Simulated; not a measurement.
# Cs2Al4, a composed functional: a self-consistent calculation at fixed positions

Program: an electronic-structure code (development build), plane waves with its own PAW datasets. The cell is a known structure type with other elements put in, at an estimated volume. It was generated, and needn't be a real material.

## Input

Lengths are in Å, energies in eV and positions fractional. Keys for the starting density, mixing and convergence are left out.

```yaml
crystal:
  lattice:
    - [0.0, 4.49298, 4.49298]
    - [4.49298, 0.0, 4.49298]
    - [4.49298, 4.49298, 0.0]
  atoms:
    - { symbol: Cs, position: [0.125, 0.125, 0.125] }
    - { symbol: Cs, position: [0.875, 0.875, 0.875] }
    - { symbol: Al, position: [0.5, 0.5, 0.5] }
    - { symbol: Al, position: [0.0, 0.5, 0.5] }
    - { symbol: Al, position: [0.5, 0.5, 0.0] }
    - { symbol: Al, position: [0.5, 0.0, 0.5] }
kpoints:
  mp_grid: { grid: [4, 4, 4], shift: [0.0, 0.0, 0.0] }
magnetization:
  spin_polarized: false
scf:
  occupations: { method: fermi_dirac }
  lower_state_search: "off"
hamiltonian:
  pseudopotentials: { kind: paw }
  xc: { exchange: { b88: 0.88, pbe: 0.12 }, correlation: pbe }
basis:
  ecutwfc: 420
```

## Result

- Free energy: -13538.6723 eV per cell, -2256.4454 eV per atom (its zero depends on the PAW datasets)
- Energy extrapolated to zero smearing: -13538.5646 eV per cell
- Valence electrons: 30
- k-points at the start of the run: 8
- Spin: not polarised

Electrons near each atom are the smooth valence density's integral over a sphere (radii in Å: Cs 1.40, Al 1.40). The spheres may overlap, only waves up to 11 Å⁻¹ are summed, and the values aren't ionic charges.

| Atom | Electrons |
|---|---|
| Cs 1 | 6.73 |
| Cs 2 | 6.73 |
| Al 3 | 1.73 |
| Al 4 | 1.73 |
| Al 5 | 1.73 |
| Al 6 | 1.73 |

Long-wave Fourier components of the smooth valence density, as its integral over the cell times exp(-iG·r), in electrons:

| h k l | d, Å | Re | Im |
|---|---|---|---|
| 0 0 1 | 5.188 | 4.95 | 0.00 |
| 0 1 0 | 5.188 | 4.95 | 0.00 |
| 1 0 0 | 5.188 | 4.95 | 0.00 |
| 1 1 1 | 5.188 | -4.95 | 0.00 |
| 0 1 -1 | 3.177 | 6.67 | 0.00 |
| 1 0 -1 | 3.177 | 6.67 | 0.00 |
| 1 1 2 | 3.177 | -6.67 | 0.00 |
| 1 2 1 | 3.177 | -6.67 | 0.00 |
| 1 -1 0 | 3.177 | 6.67 | 0.00 |
| 2 1 1 | 3.177 | -6.67 | 0.00 |
| 0 1 2 | 2.709 | -3.77 | 0.00 |
| 0 2 1 | 2.709 | -3.77 | 0.00 |
| 1 0 2 | 2.709 | -3.77 | 0.00 |
| 1 1 -1 | 2.709 | 3.77 | 0.00 |

This state isn't known to be the ground state.
